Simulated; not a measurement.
# Gd2Mn2Ga2, LDA: a self-consistent calculation at fixed positions

Program: an electronic-structure code (development build), plane waves with its own PAW datasets. The cell is a known structure type with other elements put in, at an estimated volume. It was generated, and needn't be a real material.

## Input

Lengths are in Å, energies in eV and positions fractional. Keys for the starting density, mixing and convergence are left out.

```yaml
crystal:
  lattice:
    - [4.12378082, 0.0, 0.0]
    - [0.0, 4.12378082, 0.0]
    - [0.0, 0.0, 7.35215884]
  atoms:
    - { symbol: Gd, position: [0.25, 0.25, 0.661] }
    - { symbol: Gd, position: [0.75, 0.75, 0.339] }
    - { symbol: Mn, position: [0.75, 0.25, 0.0] }
    - { symbol: Mn, position: [0.25, 0.75, 0.0] }
    - { symbol: Ga, position: [0.25, 0.25, 0.22] }
    - { symbol: Ga, position: [0.75, 0.75, 0.78] }
kpoints:
  mp_grid: { grid: [5, 5, 3], shift: [0.0, 0.0, 0.0] }
magnetization:
  spin_polarized: false
scf:
  occupations: { method: fermi_dirac }
  lower_state_search: "off"
hamiltonian:
  pseudopotentials: { kind: paw }
  xc: lda
basis:
  ecutwfc: 420
```

## Result

- Free energy: -33336.7949 eV per cell, -5556.1325 eV per atom (its zero depends on the PAW datasets)
- Energy extrapolated to zero smearing: -33335.8354 eV per cell
- Valence electrons: 92
- k-points at the start of the run: 12
- Spin: not polarised

Electrons near each atom are the smooth valence density's integral over a sphere (radii in Å: Gd 1.40, Mn 1.40, Ga 1.40). The spheres may overlap, only waves up to 11 Å⁻¹ are summed, and the values aren't ionic charges.

| Atom | Electrons |
|---|---|
| Gd 1 | 15.89 |
| Gd 2 | 15.89 |
| Mn 3 | 14.37 |
| Mn 4 | 14.37 |
| Ga 5 | 12.24 |
| Ga 6 | 12.24 |

Long-wave Fourier components of the smooth valence density, as its integral over the cell times exp(-iG·r), in electrons:

| h k l | d, Å | Re | Im |
|---|---|---|---|
| 0 0 1 | 7.352 | 15.5 | 0.00 |
| 0 0 2 | 3.676 | -6.40 | 0.00 |
| 0 1 1 | 3.597 | 0.83 | 0.00 |
| 0 1 -1 | 3.597 | -0.83 | 0.00 |
| 1 0 1 | 3.597 | 0.83 | 0.00 |
| 1 0 -1 | 3.597 | -0.83 | 0.00 |
| 1 1 0 | 2.916 | -18.1 | 0.00 |
| 1 -1 0 | 2.916 | 18.1 | 0.00 |
| 0 1 2 | 2.744 | -23.8 | 0.00 |
| 0 1 -2 | 2.744 | 23.8 | 0.00 |
| 1 0 2 | 2.744 | -23.8 | 0.00 |
| 1 0 -2 | 2.744 | 23.8 | 0.00 |
| 1 1 1 | 2.711 | 26.4 | 0.00 |
| 1 1 -1 | 2.711 | 26.4 | 0.00 |

This state isn't known to be the ground state.
